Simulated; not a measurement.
# CsAuBr3, r2SCAN: a self-consistent calculation at fixed positions

Program: an electronic-structure code (development build), plane waves with its own PAW datasets. The cell is a known structure type with other elements put in, at an estimated volume. It was generated, and needn't be a real material.

## Input

Lengths are in Å, energies in eV and positions fractional. Keys for the starting density, mixing and convergence are left out.

```yaml
crystal:
  lattice:
    - [5.520949, 0.0, 0.0]
    - [0.0, 5.520949, 0.0]
    - [0.0, 0.0, 5.520949]
  atoms:
    - { symbol: Cs, position: [0.0, 0.0, 0.0] }
    - { symbol: Au, position: [0.5, 0.5, 0.5] }
    - { symbol: Br, position: [0.0, 0.5, 0.5] }
    - { symbol: Br, position: [0.5, 0.0, 0.5] }
    - { symbol: Br, position: [0.5, 0.5, 0.0] }
kpoints:
  mp_grid: { grid: [3, 3, 3], shift: [0.5, 0.5, 0.5] }
magnetization:
  spin_polarized: false
scf:
  occupations: { method: fermi_dirac, width: 0.0166 }
  lower_state_search: "off"
hamiltonian:
  pseudopotentials: { kind: paw }
  xc: r2scan
basis:
  ecutwfc: 500
```

## Result

- Free energy: -27232.8121 eV per cell, -5446.5624 eV per atom (its zero depends on the PAW datasets)
- Energy extrapolated to zero smearing: -27232.8070 eV per cell
- Valence electrons: 49
- k-points at the start of the run: 4
- Spin: not polarised

Electrons near each atom are the smooth valence density's integral over a sphere (radii in Å: Cs 1.40, Au 1.40, Br 1.40). The spheres may overlap, only waves up to 11 Å⁻¹ are summed, and the values aren't ionic charges.

| Atom | Electrons |
|---|---|
| Cs 1 | 6.66 |
| Au 2 | 17.60 |
| Br 3 | 6.05 |
| Br 4 | 6.05 |
| Br 5 | 6.05 |

Long-wave Fourier components of the smooth valence density, as its integral over the cell times exp(-iG·r), in electrons:

| h k l | d, Å | Re | Im |
|---|---|---|---|
| 0 0 1 | 5.521 | -15.4 | 0.00 |
| 0 1 0 | 5.521 | -15.4 | 0.00 |
| 1 0 0 | 5.521 | -15.4 | 0.00 |
| 0 1 1 | 3.904 | 14.3 | 0.00 |
| 0 1 -1 | 3.904 | 14.3 | 0.00 |
| 1 0 1 | 3.904 | 14.3 | 0.00 |
| 1 0 -1 | 3.904 | 14.3 | 0.00 |
| 1 1 0 | 3.904 | 14.3 | 0.00 |
| 1 -1 0 | 3.904 | 14.3 | 0.00 |
| 1 1 1 | 3.188 | 0.58 | 0.00 |
| 1 1 -1 | 3.188 | 0.58 | 0.00 |
| 1 -1 1 | 3.188 | 0.58 | 0.00 |
| 1 -1 -1 | 3.188 | 0.58 | 0.00 |
| 0 0 2 | 2.760 | 20.5 | 0.00 |

This state isn't known to be the ground state.
